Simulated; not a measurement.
# Se3Bi2, PBE: a self-consistent calculation at fixed positions

Program: an electronic-structure code (development build), plane waves with its own PAW datasets. The cell matches entry 1530736 of the Crystallography Open Database, at 0.998 times its volume per atom.

## Input

Lengths are in Å, energies in eV and positions fractional. Keys for the starting density, mixing and convergence are left out.

```yaml
crystal:
  lattice:
    - [0.819075, -3.840257, 0.0]
    - [0.819075, -1.832777, -3.374687]
    - [8.593052, 3.840257, 0.0]
  atoms:
    - { symbol: Se, position: [0.412, 0.794, 0.618] }
    - { symbol: Se, position: [0.588, 0.206, 0.382] }
    - { symbol: Se, position: [0.0, 0.0, 0.0] }
    - { symbol: Bi, position: [0.798, 0.601, 0.197] }
    - { symbol: Bi, position: [0.202, 0.399, 0.803] }
kpoints:
  mp_grid: { grid: [5, 5, 2], shift: [0.5, 0.0, 0.5] }
magnetization:
  spin_polarized: false
scf:
  occupations: { method: methfessel_paxton, width: 0.1761 }
  lower_state_search: "off"
hamiltonian:
  pseudopotentials: { kind: paw }
  xc: pbe
basis:
  ecutwfc: 420
```

## Result

- Free energy: -41201.3121 eV per cell, -8240.2624 eV per atom (its zero depends on the PAW datasets)
- Energy extrapolated to zero smearing: -41201.3121 eV per cell
- Valence electrons: 78
- k-points at the start of the run: 15
- Spin: not polarised

Electrons near each atom are the smooth valence density's integral over a sphere (radii in Å: Se 1.40, Bi 1.40). The spheres may overlap, only waves up to 11 Å⁻¹ are summed, and the values aren't ionic charges.

| Atom | Electrons |
|---|---|
| Se 1 | 14.94 |
| Se 2 | 14.94 |
| Se 3 | 15.14 |
| Bi 4 | 12.78 |
| Bi 5 | 12.78 |

Long-wave Fourier components of the smooth valence density, as its integral over the cell times exp(-iG·r), in electrons:

| h k l | d, Å | Re | Im |
|---|---|---|---|
| 0 0 1 | 9.135 | 1.72 | 0.00 |
| 0 0 2 | 4.567 | -1.52 | 0.00 |
| 1 1 0 | 3.375 | 3.86 | 0.00 |
| 0 1 0 | 3.375 | 3.86 | 0.00 |
| 1 0 -1 | 3.375 | 3.86 | 0.00 |
| 1 1 -1 | 3.300 | -2.96 | 0.00 |
| 0 1 1 | 3.300 | -2.96 | 0.00 |
| 1 0 0 | 3.300 | -2.97 | 0.00 |
| 1 1 1 | 3.046 | 7.75 | 0.00 |
| 0 1 -1 | 3.046 | 7.75 | 0.00 |
| 1 0 -2 | 3.046 | 7.76 | 0.00 |
| 0 0 3 | 3.045 | 11.1 | 0.00 |
| 1 1 -2 | 2.890 | 46.6 | 0.00 |
| 0 1 2 | 2.890 | 46.6 | 0.00 |

This state isn't known to be the ground state.
